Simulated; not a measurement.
# Se6AsK, HSE06: a self-consistent calculation at fixed positions

Program: an electronic-structure code (development build), plane waves with its own PAW datasets. The cell is a known structure type with other elements put in, at an estimated volume. It was generated, and needn't be a real material.

## Input

Lengths are in Å, energies in eV and positions fractional. Keys for the starting density, mixing and convergence are left out.

```yaml
crystal:
  lattice:
    - [4.463773, 2.577161, 2.928495]
    - [-4.463773, 2.577161, 2.928495]
    - [0.0, -5.154322, 2.928495]
  atoms:
    - { symbol: Se, position: [0.269, 0.269, 0.918] }
    - { symbol: Se, position: [0.918, 0.269, 0.269] }
    - { symbol: Se, position: [0.269, 0.918, 0.269] }
    - { symbol: Se, position: [0.731, 0.731, 0.082] }
    - { symbol: Se, position: [0.082, 0.731, 0.731] }
    - { symbol: Se, position: [0.731, 0.082, 0.731] }
    - { symbol: As, position: [0.0, 0.0, 0.0] }
    - { symbol: K, position: [0.5, 0.5, 0.5] }
kpoints:
  mp_grid: { grid: [2, 2, 2], shift: [0, 0, 0] }
magnetization:
  spin_polarized: false
scf:
  occupations: { method: cold, width: 0.0252 }
hamiltonian:
  pseudopotentials: { kind: paw }
  xc: hse06
basis:
  ecutwfc: 420
```

## Result

The hybrid ran on the mesh above. Its free energy and density were then corrected to a 3×3×3 mesh, by adding the change that a PBE run showed between the two meshes.

- Free energy: -39214.1507 eV per cell, -4901.7688 eV per atom (its zero depends on the PAW datasets)
- Valence electrons: 120
- k-points at the start of the run: 4
- Spin: not polarised

Electrons near each atom are the smooth valence density's integral over a sphere (radii in Å: Se 1.40, As 1.40, K 1.40). The spheres may overlap, only waves up to 11 Å⁻¹ are summed, and the values aren't ionic charges.

| Atom | Electrons |
|---|---|
| Se 1 | 14.95 |
| Se 2 | 14.95 |
| Se 3 | 14.95 |
| Se 4 | 14.95 |
| Se 5 | 14.95 |
| Se 6 | 14.95 |
| As 7 | 15.32 |
| K 8 | 7.81 |

Long-wave Fourier components of the smooth valence density, as its integral over the cell times exp(-iG·r), in electrons:

| h k l | d, Å | Re | Im |
|---|---|---|---|
| 0 0 1 | 5.804 | 23.7 | 0.00 |
| 0 1 0 | 5.804 | 23.7 | 0.00 |
| 1 0 0 | 5.804 | 23.7 | 0.00 |
| 0 1 -1 | 4.464 | 13.9 | 0.00 |
| 1 0 -1 | 4.464 | 13.9 | 0.00 |
| 1 -1 0 | 4.464 | 13.9 | 0.00 |
| 0 1 1 | 3.819 | 12.3 | 0.00 |
| 1 0 1 | 3.819 | 12.3 | 0.00 |
| 1 1 0 | 3.819 | 12.3 | 0.00 |
| 1 1 -1 | 3.538 | 29.3 | 0.00 |
| 1 -1 1 | 3.538 | 29.3 | 0.00 |
| 1 -1 -1 | 3.538 | 29.3 | 0.00 |
| 1 1 1 | 2.929 | -56.2 | 0.00 |
| 0 0 2 | 2.902 | -15.8 | 0.00 |

This state isn't known to be the ground state.
